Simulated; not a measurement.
# Pd3Nd, PBE +U: a self-consistent calculation at fixed positions

Program: an electronic-structure code (development build), plane waves with its own PAW datasets. The cell matches entry 1537706 of the Crystallography Open Database, at 0.964 times its volume per atom.

## Input

Lengths are in Å, energies in eV and positions fractional. Keys for the starting density, mixing and convergence are left out.

```yaml
crystal:
  lattice:
    - [4.08656332, 0.0, 0.0]
    - [0.0, 4.08656332, 0.0]
    - [0.0, 0.0, 4.08656332]
  atoms:
    - { symbol: Pd, position: [0.0, 0.5, 0.5], spin: 1.0 }
    - { symbol: Pd, position: [0.5, 0.0, 0.5], spin: 1.0 }
    - { symbol: Pd, position: [0.5, 0.5, 0.0], spin: 1.0 }
    - { symbol: Nd, position: [0.0, 0.0, 0.0], spin: 3.0 }
kpoints:
  mp_grid: { grid: [5, 5, 5], shift: [0.5, 0.5, 0.5] }
magnetization:
  spin_polarized: true
scf:
  occupations: { method: fermi_dirac, width: 0.0282 }
hamiltonian:
  pseudopotentials: { kind: paw }
  xc: pbe
  hubbard:
    projectors: all-electron-ortho-atomic
    sites: [{ species: Nd, l: f, u_eff: 2.5 }]
basis:
  ecutwfc: 420
```

## Result

- Free energy: -28251.9706 eV per cell, -7062.9927 eV per atom (its zero depends on the PAW datasets)
- Energy extrapolated to zero smearing: -28251.9690 eV per cell
- Valence electrons: 68
- k-points at the start of the run: 63 (the crystal's symmetry wasn't imposed)
- Spin: collinear
- Total spin moment of the cell: about 3.0 μB

Electrons near each atom are the smooth valence density's integral over a sphere (radii in Å: Pd 1.40, Nd 1.40). The spheres may overlap, only waves up to 11 Å⁻¹ are summed, and the values aren't ionic charges. The spin moments are the program's own, from other spheres that don't overlap.

| Atom | Electrons | Spin moment, μB |
|---|---|---|
| Pd 1 | 17.39 | -0.02 |
| Pd 2 | 17.39 | -0.02 |
| Pd 3 | 17.39 | -0.02 |
| Nd 4 | 11.76 | 2.99 |

Eigenvalues of the Hubbard occupation matrices (spin up; spin down):

- Nd 4 4f: 0.02 0.03 0.03 0.03 1.00 1.00 1.00; 0.01 0.01 0.01 0.01 0.02 0.02 0.02

Long-wave Fourier components of the smooth valence density, as its integral over the cell times exp(-iG·r), in electrons:

| h k l | d, Å | Re | Im |
|---|---|---|---|
| 0 0 1 | 4.087 | -5.17 | 0.00 |
| 0 1 0 | 4.087 | -5.17 | 0.00 |
| 1 0 0 | 4.087 | -5.17 | 0.00 |
| 0 1 1 | 2.890 | -5.08 | 0.00 |
| 0 1 -1 | 2.890 | -5.08 | 0.00 |
| 1 0 1 | 2.890 | -5.08 | 0.00 |
| 1 0 -1 | 2.890 | -5.08 | 0.00 |
| 1 1 0 | 2.890 | -5.08 | 0.00 |
| 1 -1 0 | 2.890 | -5.08 | 0.00 |
| 1 1 1 | 2.359 | 32.1 | 0.00 |
| 1 1 -1 | 2.359 | 32.2 | 0.00 |
| 1 -1 1 | 2.359 | 32.1 | 0.00 |
| 1 -1 -1 | 2.359 | 32.1 | 0.00 |
| 0 0 2 | 2.043 | 26.2 | 0.00 |

This state isn't known to be the ground state. An open f shell has many self-consistent states, and a run often ends in a higher one.
